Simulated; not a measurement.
# Bi2Mg2Ba, HSE06: a self-consistent calculation at fixed positions

Program: an electronic-structure code (development build), plane waves with its own PAW datasets. The cell is strained, with displaced atoms. It was generated, and needn't be a real material.

## Input

Lengths are in Å, energies in eV and positions fractional. Keys for the starting density, mixing and convergence are left out.

```yaml
crystal:
  lattice:
    - [2.40205, 4.19609, 0.013541]
    - [-2.43877, 4.217291, 0.01082]
    - [0.004603, 0.023789, 8.230461]
  atoms:
    - { symbol: Bi, position: [0.330118, 0.329428, 0.270268] }
    - { symbol: Bi, position: [0.662819, 0.670525, 0.737512] }
    - { symbol: Mg, position: [0.349016, 0.344643, 0.627679] }
    - { symbol: Mg, position: [0.660147, 0.666051, 0.36853] }
    - { symbol: Ba, position: [0.982036, 0.047574, 0.995084] }
kpoints:
  mp_grid: { grid: [3, 3, 1], shift: [0, 0, 0] }
magnetization:
  spin_polarized: false
scf:
  occupations: { method: gaussian, width: 0.0298 }
hamiltonian:
  pseudopotentials: { kind: paw }
  xc: hse06
basis:
  ecutwfc: 420
```

## Result

The hybrid ran on the mesh above. Its free energy and density were then corrected to a 4×4×3 mesh, by adding the change that a PBE run showed between the two meshes.

- Free energy: -34606.9091 eV per cell, -6921.3818 eV per atom (its zero depends on the PAW datasets)
- Valence electrons: 60
- k-points at the start of the run: 5
- Spin: not polarised

Electrons near each atom are the smooth valence density's integral over a sphere (radii in Å: Bi 1.40, Mg 1.40, Ba 1.40). The spheres may overlap, only waves up to 11 Å⁻¹ are summed, and the values aren't ionic charges.

| Atom | Electrons |
|---|---|
| Bi 1 | 13.05 |
| Bi 2 | 13.05 |
| Mg 3 | 8.85 |
| Mg 4 | 8.84 |
| Ba 5 | 7.35 |

Long-wave Fourier components of the smooth valence density, as the integral over the cell of the density times exp(-iG·r), in electrons:

| h k l | d, Å | Re | Im |
|---|---|---|---|
| 0 0 1 | 8.230 | -7.28 | 0.18 |
| 0 1 0 | 4.212 | -13.6 | -1.33 |
| 1 1 0 | 4.207 | -12.2 | -0.86 |
| 1 0 0 | 4.180 | -14.2 | 0.63 |
| 0 0 2 | 4.115 | -16.2 | 1.32 |
| 1 1 1 | 3.755 | 16.5 | -0.47 |
| 0 1 1 | 3.752 | 3.52 | -1.20 |
| 0 1 -1 | 3.746 | 18.7 | -0.91 |
| 1 1 -1 | 3.737 | 3.50 | -2.83 |
| 1 0 1 | 3.733 | 4.03 | 0.47 |
| 1 0 -1 | 3.721 | 19.1 | 1.36 |
| 1 1 2 | 2.950 | 21.6 | -1.04 |
| 0 1 2 | 2.946 | 1.83 | -1.16 |
| 0 1 -2 | 2.941 | 19.8 | -1.62 |

This state isn't known to be the ground state.
